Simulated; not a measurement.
# K4Fe3Mn, PBE0: a self-consistent calculation at fixed positions

Program: an electronic-structure code (development build), plane waves with its own PAW datasets. The cell is a known structure type with other elements put in, at an estimated volume. It was generated, and needn't be a real material.

## Input

Lengths are in Å, energies in eV and positions fractional. Keys for the starting density, mixing and convergence are left out.

```yaml
crystal:
  lattice:
    - [6.107424, 0.0, 0.0]
    - [0.0, 6.107424, 0.0]
    - [0.0, 0.0, 6.107424]
  atoms:
    - { symbol: K, position: [0.0, 0.0, 0.0] }
    - { symbol: K, position: [0.5, 0.5, 0.0] }
    - { symbol: K, position: [0.5, 0.0, 0.5] }
    - { symbol: K, position: [0.0, 0.5, 0.5] }
    - { symbol: Fe, position: [0.0, 0.5, 0.0] }
    - { symbol: Fe, position: [0.0, 0.0, 0.5] }
    - { symbol: Fe, position: [0.5, 0.0, 0.0] }
    - { symbol: Mn, position: [0.5, 0.5, 0.5] }
kpoints:
  mp_grid: { grid: [2, 2, 2], shift: [0, 0, 0] }
magnetization:
  spin_polarized: false
scf:
  occupations: { method: fermi_dirac }
hamiltonian:
  pseudopotentials: { kind: paw }
  xc: pbe0
basis:
  ecutwfc: 420
```

## Result

The hybrid ran on the mesh above. Its free energy and density were then corrected to a 3×3×3 mesh, by adding the change that a PBE run showed between the two meshes.

- Free energy: -23463.5015 eV per cell, -2932.9377 eV per atom (its zero depends on the PAW datasets)
- Valence electrons: 99
- k-points at the start of the run: 4
- Spin: not polarised

Electrons near each atom are the smooth valence density's integral over a sphere (radii in Å: K 1.40, Fe 1.40, Mn 1.40). The spheres may overlap, only waves up to 11 Å⁻¹ are summed, and the values aren't ionic charges.

| Atom | Electrons |
|---|---|
| K 1 | 7.99 |
| K 2 | 7.94 |
| K 3 | 7.94 |
| K 4 | 7.94 |
| Fe 5 | 15.02 |
| Fe 6 | 15.02 |
| Fe 7 | 15.02 |
| Mn 8 | 13.98 |

Long-wave Fourier components of the smooth valence density, as its integral over the cell times exp(-iG·r), in electrons:

| h k l | d, Å | Re | Im |
|---|---|---|---|
| 0 0 1 | 6.107 | 1.00 | 0.00 |
| 0 1 0 | 6.107 | 1.00 | 0.00 |
| 1 0 0 | 6.107 | 1.00 | 0.00 |
| 0 1 1 | 4.319 | -1.07 | 0.00 |
| 0 1 -1 | 4.319 | -1.07 | 0.00 |
| 1 0 1 | 4.319 | -1.07 | 0.00 |
| 1 0 -1 | 4.319 | -1.07 | 0.00 |
| 1 1 0 | 4.319 | -1.07 | 0.00 |
| 1 -1 0 | 4.319 | -1.07 | 0.00 |
| 1 1 1 | 3.526 | -25.6 | 0.00 |
| 1 1 -1 | 3.526 | -25.6 | 0.00 |
| 1 -1 1 | 3.526 | -25.6 | 0.00 |
| 1 -1 -1 | 3.526 | -25.6 | 0.00 |
| 0 0 2 | 3.054 | 65.5 | 0.00 |

This state isn't known to be the ground state.
